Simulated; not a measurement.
# Co2O6V2, LDA +U: a self-consistent calculation at fixed positions

Program: an electronic-structure code (development build), plane waves with its own PAW datasets. The cell is a known structure type with other elements put in, at an estimated volume. It was generated, and needn't be a real material.

## Input

Lengths are in Å, energies in eV and positions fractional. Keys for the starting density, mixing and convergence are left out.

```yaml
crystal:
  lattice:
    - [2.487921, 4.309203, 0.0]
    - [-2.487921, 4.309203, 0.0]
    - [0.0, -2.872802, 4.704135]
  atoms:
    - { symbol: Co, position: [0.14183, 0.14183, 0.42549], spin: 3.0 }
    - { symbol: Co, position: [0.85817, 0.85817, 0.57451], spin: -3.0 }
    - { symbol: O, position: [0.44695, 0.71405, 0.2295] }
    - { symbol: O, position: [0.0685, 0.44695, 0.2295] }
    - { symbol: O, position: [0.71405, 0.0685, 0.2295] }
    - { symbol: O, position: [0.55305, 0.28595, 0.7705] }
    - { symbol: O, position: [0.9315, 0.55305, 0.7705] }
    - { symbol: O, position: [0.28595, 0.9315, 0.7705] }
    - { symbol: V, position: [0.35471, 0.35471, 0.06413], spin: 2.0 }
    - { symbol: V, position: [0.64529, 0.64529, 0.93587], spin: -2.0 }
kpoints:
  mp_grid: { grid: [5, 5, 4], shift: [0.5, 0.5, 0.0] }
magnetization:
  spin_polarized: true
scf:
  occupations: { method: fermi_dirac, width: 0.1014 }
hamiltonian:
  pseudopotentials: { kind: paw }
  xc: lda
  hubbard:
    projectors: all-electron-ortho-atomic
    sites:
      - { species: Co, l: d, u: 4.18, j: 0.42 }
      - { species: V, l: d, u: 3.51, j: 1.0 }
    double_counting: amf
basis:
  ecutwfc: 420
```

## Result

- Free energy: -19183.2750 eV per cell, -1918.3275 eV per atom (its zero depends on the PAW datasets)
- Energy extrapolated to zero smearing: -19183.2645 eV per cell
- Valence electrons: 96
- k-points at the start of the run: 51
- Spin: collinear
- Total spin moment of the cell: about 0.0 μB

Electrons near each atom are the smooth valence density's integral over a sphere (radii in Å: Co 1.39, O 0.95, V 1.40). The spheres may overlap, only waves up to 11 Å⁻¹ are summed, and the values aren't ionic charges. The spin moments are the program's own, from other spheres that don't overlap.

| Atom | Electrons | Spin moment, μB |
|---|---|---|
| Co 1 | 16.39 | 0.79 |
| Co 2 | 16.39 | -0.79 |
| O 3 | 5.72 | 0.01 |
| O 4 | 5.73 | 0.01 |
| O 5 | 5.73 | 0.01 |
| O 6 | 5.72 | -0.01 |
| O 7 | 5.73 | -0.01 |
| O 8 | 5.73 | -0.01 |
| V 9 | 13.81 | 0.54 |
| V 10 | 13.81 | -0.54 |

Long-wave Fourier components of the smooth valence density, as its integral over the cell times exp(-iG·r), in electrons:

| h k l | d, Å | Re | Im |
|---|---|---|---|
| 0 0 1 | 4.704 | -2.87 | 0.00 |
| 0 1 0 | 4.121 | 2.93 | 0.00 |
| 1 0 0 | 4.121 | 3.00 | 0.00 |
| 1 1 -1 | 4.121 | 2.94 | 0.00 |
| 0 1 -1 | 3.678 | -12.9 | 0.00 |
| 1 0 -1 | 3.678 | -12.9 | 0.00 |
| 1 1 0 | 3.678 | -12.9 | 0.00 |
| 0 1 1 | 2.730 | -33.3 | 0.00 |
| 1 0 1 | 2.730 | -33.3 | 0.00 |
| 1 1 -2 | 2.730 | -33.3 | 0.00 |
| 1 2 -1 | 2.488 | 25.5 | 0.00 |
| 1 -1 0 | 2.488 | 25.5 | 0.00 |
| 2 1 -1 | 2.488 | 25.5 | 0.00 |
| 1 1 1 | 2.361 | -2.04 | 0.00 |

This state isn't known to be the ground state.
